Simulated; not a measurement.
# Fe2C2O6, RPBE: a self-consistent calculation at fixed positions

Program: an electronic-structure code (development build), plane waves with its own PAW datasets. The cell matches entry 9016491 of the Crystallography Open Database, at 1.048 times its volume per atom.

## Input

Lengths are in Å, energies in eV and positions fractional. Keys for the starting density, mixing and convergence are left out.

```yaml
crystal:
  lattice:
    - [2.33958682, 1.35076479, 4.88027553]
    - [-2.33958682, 1.35076479, 4.88027553]
    - [0.0, -2.70151943, 4.88027553]
  symmetry: { detect: false, time_reversal: true }
  atoms:
    - { symbol: Fe, position: [0.0, 0.0, 0.0], spin: 4.0 }
    - { symbol: Fe, position: [0.5, 0.5, 0.5], spin: 4.0 }
    - { symbol: C, position: [0.25, 0.25, 0.25] }
    - { symbol: C, position: [0.75, 0.75, 0.75] }
    - { symbol: O, position: [0.5264, 0.9736, 0.25] }
    - { symbol: O, position: [0.25, 0.5264, 0.9736] }
    - { symbol: O, position: [0.9736, 0.25, 0.5264] }
    - { symbol: O, position: [0.4736, 0.0264, 0.75] }
    - { symbol: O, position: [0.75, 0.4736, 0.0264] }
    - { symbol: O, position: [0.0264, 0.75, 0.4736] }
kpoints:
  mp_grid: { grid: [5, 5, 5], shift: [0.0, 0.0, 0.0] }
magnetization:
  spin_polarized: true
scf:
  occupations: { method: fermi_dirac }
  lower_state_search: standard
hamiltonian:
  pseudopotentials: { kind: paw }
  xc: rpbe
basis:
  ecutwfc: 420
```

## Result

- Free energy: -12886.9800 eV per cell, -1288.6980 eV per atom (its zero depends on the PAW datasets)
- Energy extrapolated to zero smearing: -12886.8945 eV per cell
- Valence electrons: 76
- k-points at the start of the run: 63
- Spin: collinear
- Total spin moment of the cell: about 0.0 μB

Electrons near each atom are the smooth valence density's integral over a sphere (radii in Å: Fe 1.40, C 1.06, O 0.95). The spheres may overlap, only waves up to 11 Å⁻¹ are summed, and the values aren't ionic charges. The spin moments are the program's own, from other spheres that don't overlap.

| Atom | Electrons | Spin moment, μB |
|---|---|---|
| Fe 1 | 15.49 | -3.33 |
| Fe 2 | 15.49 | 3.33 |
| C 3 | 5.88 | 0.00 |
| C 4 | 5.88 | 0.00 |
| O 5 | 6.00 | 0.00 |
| O 6 | 6.00 | 0.00 |
| O 7 | 6.00 | 0.00 |
| O 8 | 6.00 | 0.00 |
| O 9 | 6.00 | 0.00 |
| O 10 | 6.00 | 0.00 |

Long-wave Fourier components of the smooth valence density, as its integral over the cell times exp(-iG·r), in electrons:

| h k l | d, Å | Re | Im |
|---|---|---|---|
| 1 1 0 | 3.545 | 13.3 | 0.00 |
| 0 1 1 | 3.545 | 13.3 | 0.00 |
| 1 0 1 | 3.545 | 13.3 | 0.00 |
| 2 1 1 | 2.716 | 30.6 | 0.00 |
| 1 2 1 | 2.716 | 30.6 | 0.00 |
| 1 1 2 | 2.716 | 30.6 | 0.00 |
| 2 2 2 | 2.440 | -5.96 | 0.00 |
| 2 1 2 | 2.373 | 0.13 | 0.00 |
| 1 2 2 | 2.373 | -0.13 | 0.00 |
| 0 1 -1 | 2.340 | 12.8 | 0.00 |
| 1 0 -1 | 2.340 | 12.8 | 0.00 |
| 1 -1 0 | 2.340 | 12.8 | 0.00 |
| 1 2 0 | 2.110 | -15.0 | 0.00 |
| 2 1 0 | 2.110 | 15.0 | 0.00 |

This state isn't known to be the ground state.
